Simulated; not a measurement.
# O8H8, a composed functional: a self-consistent calculation at fixed positions

Program: an electronic-structure code (development build), plane waves with its own PAW datasets. The cell is a slab in vacuum. It was generated, and needn't be a real material.

## Input

Lengths are in Å, energies in eV and positions fractional. Keys for the starting density, mixing and convergence are left out.

```yaml
crystal:
  lattice:
    - [3.999635, 0.0, 0.0]
    - [0.071367, 8.749482, 0.0]
    - [0.0, 0.0, 17.642799]
  atoms:
    - { symbol: O, position: [0.16116, 0.266683, 0.04602] }
    - { symbol: O, position: [0.565217, 0.516722, 0.044501] }
    - { symbol: O, position: [0.825323, 0.839035, 0.116369] }
    - { symbol: O, position: [0.422569, 0.97942, 0.011744] }
    - { symbol: O, position: [0.318085, 0.61871, 0.088059] }
    - { symbol: O, position: [0.919073, 0.477503, 0.183062] }
    - { symbol: O, position: [0.657063, 0.206211, 0.156094] }
    - { symbol: O, position: [0.026946, 0.946741, 0.15337] }
    - { symbol: H, position: [0.268081, 0.180719, 0.042179] }
    - { symbol: H, position: [0.449579, 0.422087, 0.045834] }
    - { symbol: H, position: [0.721557, 0.791175, 0.159159] }
    - { symbol: H, position: [0.551055, 0.941395, 0.053711] }
    - { symbol: H, position: [0.215038, 0.656337, 0.040565] }
    - { symbol: H, position: [0.044641, 0.517819, 0.148865] }
    - { symbol: H, position: [0.779948, 0.290665, 0.15942] }
    - { symbol: H, position: [0.934801, 0.044132, 0.162411] }
kpoints:
  mp_grid: { grid: [5, 2, 1], shift: [0.0, 0.5, 0.0] }
magnetization:
  spin_polarized: false
scf:
  occupations: { method: gaussian, width: 0.0706 }
  lower_state_search: "off"
hamiltonian:
  pseudopotentials: { kind: paw }
  xc: { exchange: r2scan, correlation: pbesol }
basis:
  ecutwfc: 500
```

## Result

- Free energy: -4664.7188 eV per cell, -291.5449 eV per atom (its zero depends on the PAW datasets)
- Energy extrapolated to zero smearing: -4664.6851 eV per cell
- Valence electrons: 56
- k-points at the start of the run: 5
- Spin: not polarised

Electrons near each atom are the smooth valence density's integral over a sphere (radii in Å: O 0.95, H 0.66). The spheres may overlap, only waves up to 11 Å⁻¹ are summed, and the values aren't ionic charges.

| Atom | Electrons |
|---|---|
| O 1 | 5.67 |
| O 2 | 5.74 |
| O 3 | 5.90 |
| O 4 | 5.57 |
| O 5 | 5.74 |
| O 6 | 5.68 |
| O 7 | 5.63 |
| O 8 | 5.92 |
| H 9 | 1.37 |
| H 10 | 1.09 |
| H 11 | 1.07 |
| H 12 | 1.09 |
| H 13 | 0.99 |
| H 14 | 1.39 |
| H 15 | 1.28 |
| H 16 | 1.11 |

Long-wave Fourier components of the smooth valence density, as its integral over the cell times exp(-iG·r), in electrons:

| h k l | d, Å | Re | Im |
|---|---|---|---|
| 0 0 1 | 17.643 | 41.8 | -30.5 |
| 0 0 2 | 8.821 | 12.2 | -38.3 |
| 0 1 0 | 8.749 | -0.59 | -0.58 |
| 0 1 1 | 7.838 | -0.32 | 1.13 |
| 0 1 -1 | 7.838 | 0.06 | -0.95 |
| 0 1 2 | 6.212 | 1.34 | 1.70 |
| 0 1 -2 | 6.212 | -1.29 | -0.43 |
| 0 0 3 | 5.881 | -8.13 | -23.2 |
| 0 1 3 | 4.881 | 2.03 | 0.55 |
| 0 1 -3 | 4.881 | -4.59 | -3.00 |
| 0 0 4 | 4.411 | -7.74 | -4.45 |
| 0 2 0 | 4.375 | 8.12 | 2.85 |
| 0 2 1 | 4.246 | 8.07 | -2.09 |
| 0 2 -1 | 4.246 | 3.43 | 4.67 |

This state isn't known to be the ground state.
